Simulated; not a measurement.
# In4As4Ca2, r2SCAN: a self-consistent calculation at fixed positions

Program: an electronic-structure code (development build), plane waves with its own PAW datasets. The cell matches entry 7707644 of the Crystallography Open Database, at 1.018 times its volume per atom.

## Input

Lengths are in Å, energies in eV and positions fractional. Keys for the starting density, mixing and convergence are left out.

```yaml
crystal:
  lattice:
    - [4.172196, 0.0, 0.0]
    - [-2.086098, 3.613231, 0.0]
    - [0.0, 0.0, 17.828539]
  atoms:
    - { symbol: In, position: [0.33333, 0.66667, 0.17198] }
    - { symbol: In, position: [0.66667, 0.33333, 0.67198] }
    - { symbol: In, position: [0.33333, 0.66667, 0.32802] }
    - { symbol: In, position: [0.66667, 0.33333, 0.82802] }
    - { symbol: As, position: [0.33333, 0.66667, 0.60362] }
    - { symbol: As, position: [0.66667, 0.33333, 0.10362] }
    - { symbol: As, position: [0.33333, 0.66667, 0.89638] }
    - { symbol: As, position: [0.66667, 0.33333, 0.39638] }
    - { symbol: Ca, position: [0.0, 0.0, 0.0] }
    - { symbol: Ca, position: [0.0, 0.0, 0.5] }
kpoints:
  mp_grid: { grid: [5, 5, 1], shift: [0.0, 0.0, 0.0] }
magnetization:
  spin_polarized: false
scf:
  occupations: { method: cold, width: 0.1949 }
  lower_state_search: "off"
hamiltonian:
  pseudopotentials: { kind: paw }
  xc: r2scan
basis:
  ecutwfc: 500
```

## Result

- Free energy: -45556.6543 eV per cell, -4555.6654 eV per atom (its zero depends on the PAW datasets)
- Energy extrapolated to zero smearing: -45556.6543 eV per cell
- Valence electrons: 132
- k-points at the start of the run: 5
- Spin: not polarised

Electrons near each atom are the smooth valence density's integral over a sphere (radii in Å: In 1.40, As 1.40, Ca 1.40). The spheres may overlap, only waves up to 11 Å⁻¹ are summed, and the values aren't ionic charges.

| Atom | Electrons |
|---|---|
| In 1 | 11.47 |
| In 2 | 11.47 |
| In 3 | 11.47 |
| In 4 | 11.47 |
| As 5 | 14.21 |
| As 6 | 14.21 |
| As 7 | 14.21 |
| As 8 | 14.21 |
| Ca 9 | 8.39 |
| Ca 10 | 8.39 |

Long-wave Fourier components of the smooth valence density, as its integral over the cell times exp(-iG·r), in electrons:

| h k l | d, Å | Re | Im |
|---|---|---|---|
| 0 0 2 | 8.914 | 6.51 | 0.00 |
| 0 0 4 | 4.457 | -42.8 | 0.00 |
| 1 0 0 | 3.613 | -27.4 | 0.00 |
| 1 -1 0 | 3.613 | -27.4 | 0.00 |
| 0 1 0 | 3.613 | -27.4 | 0.00 |
| 1 0 1 | 3.541 | -2.77 | 0.00 |
| 1 0 -1 | 3.541 | 2.77 | 0.00 |
| 1 -1 1 | 3.541 | 2.77 | 0.00 |
| 1 -1 -1 | 3.541 | -2.77 | 0.00 |
| 0 1 1 | 3.541 | 2.77 | 0.00 |
| 0 1 -1 | 3.541 | -2.77 | 0.00 |
| 0 1 2 | 3.349 | 15.6 | 0.00 |
| 0 1 -2 | 3.349 | 15.6 | 0.00 |
| 1 0 2 | 3.349 | 15.6 | 0.00 |

This state isn't known to be the ground state.
